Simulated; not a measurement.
# Sc6Ga2, r2SCAN: a self-consistent calculation at fixed positions

Program: an electronic-structure code (development build), plane waves with its own PAW datasets. The cell is a known structure type with other elements put in, then strained and with its atoms displaced. It was generated, and needn't be a real material.

## Input

Lengths are in Å, energies in eV and positions fractional. Keys for the starting density, mixing and convergence are left out.

```yaml
crystal:
  lattice:
    - [6.036768, -0.23598, -0.013597]
    - [-3.222749, 5.381496, -0.105386]
    - [-0.010976, -0.104564, 4.984415]
  atoms:
    - { symbol: Sc, position: [0.814894, 0.140382, 0.232335] }
    - { symbol: Sc, position: [0.67392, 0.876206, 0.655415] }
    - { symbol: Sc, position: [0.799902, 0.623902, 0.289968] }
    - { symbol: Sc, position: [0.175548, 0.839288, 0.752178] }
    - { symbol: Sc, position: [0.359144, 0.150521, 0.303965] }
    - { symbol: Sc, position: [0.214383, 0.351552, 0.753604] }
    - { symbol: Ga, position: [0.296693, 0.651001, 0.263307] }
    - { symbol: Ga, position: [0.658463, 0.354061, 0.749742] }
kpoints:
  mp_grid: { grid: [4, 4, 4], shift: [0.0, 0.5, 0.0] }
magnetization:
  spin_polarized: false
scf:
  occupations: { method: fermi_dirac }
  lower_state_search: "off"
hamiltonian:
  pseudopotentials: { kind: paw }
  xc: r2scan
basis:
  ecutwfc: 500
```

## Result

- Free energy: -20425.3623 eV per cell, -2553.1703 eV per atom (its zero depends on the PAW datasets)
- Energy extrapolated to zero smearing: -20425.2188 eV per cell
- Valence electrons: 92
- k-points at the start of the run: 32
- Spin: not polarised

Electrons near each atom are the smooth valence density's integral over a sphere (radii in Å: Sc 1.40, Ga 1.40). The spheres may overlap, only waves up to 11 Å⁻¹ are summed, and the values aren't ionic charges.

| Atom | Electrons |
|---|---|
| Sc 1 | 9.64 |
| Sc 2 | 9.76 |
| Sc 3 | 9.68 |
| Sc 4 | 9.60 |
| Sc 5 | 9.74 |
| Sc 6 | 9.60 |
| Ga 7 | 12.22 |
| Ga 8 | 12.28 |

Long-wave Fourier components of the smooth valence density, as its integral over the cell times exp(-iG·r), in electrons:

| h k l | d, Å | Re | Im |
|---|---|---|---|
| 1 -1 0 | 5.409 | -4.69 | -2.74 |
| 0 1 0 | 5.248 | -3.21 | -1.01 |
| 1 0 0 | 5.057 | -6.89 | -0.30 |
| 0 0 1 | 4.981 | -9.72 | -0.68 |
| 1 -1 1 | 3.693 | 3.41 | 4.15 |
| 0 1 -1 | 3.692 | -7.56 | -3.55 |
| 1 -1 -1 | 3.636 | -8.35 | -3.72 |
| 1 0 -1 | 3.596 | 5.29 | -1.02 |
| 0 1 1 | 3.538 | 3.37 | -3.51 |
| 1 0 1 | 3.503 | 1.69 | -3.30 |
| 1 -2 0 | 3.133 | 4.75 | 7.78 |
| 2 -1 0 | 3.011 | 4.83 | 4.91 |
| 1 1 0 | 2.928 | 6.53 | 5.24 |
| 2 -2 0 | 2.705 | -28.8 | -1.06 |

This state isn't known to be the ground state.
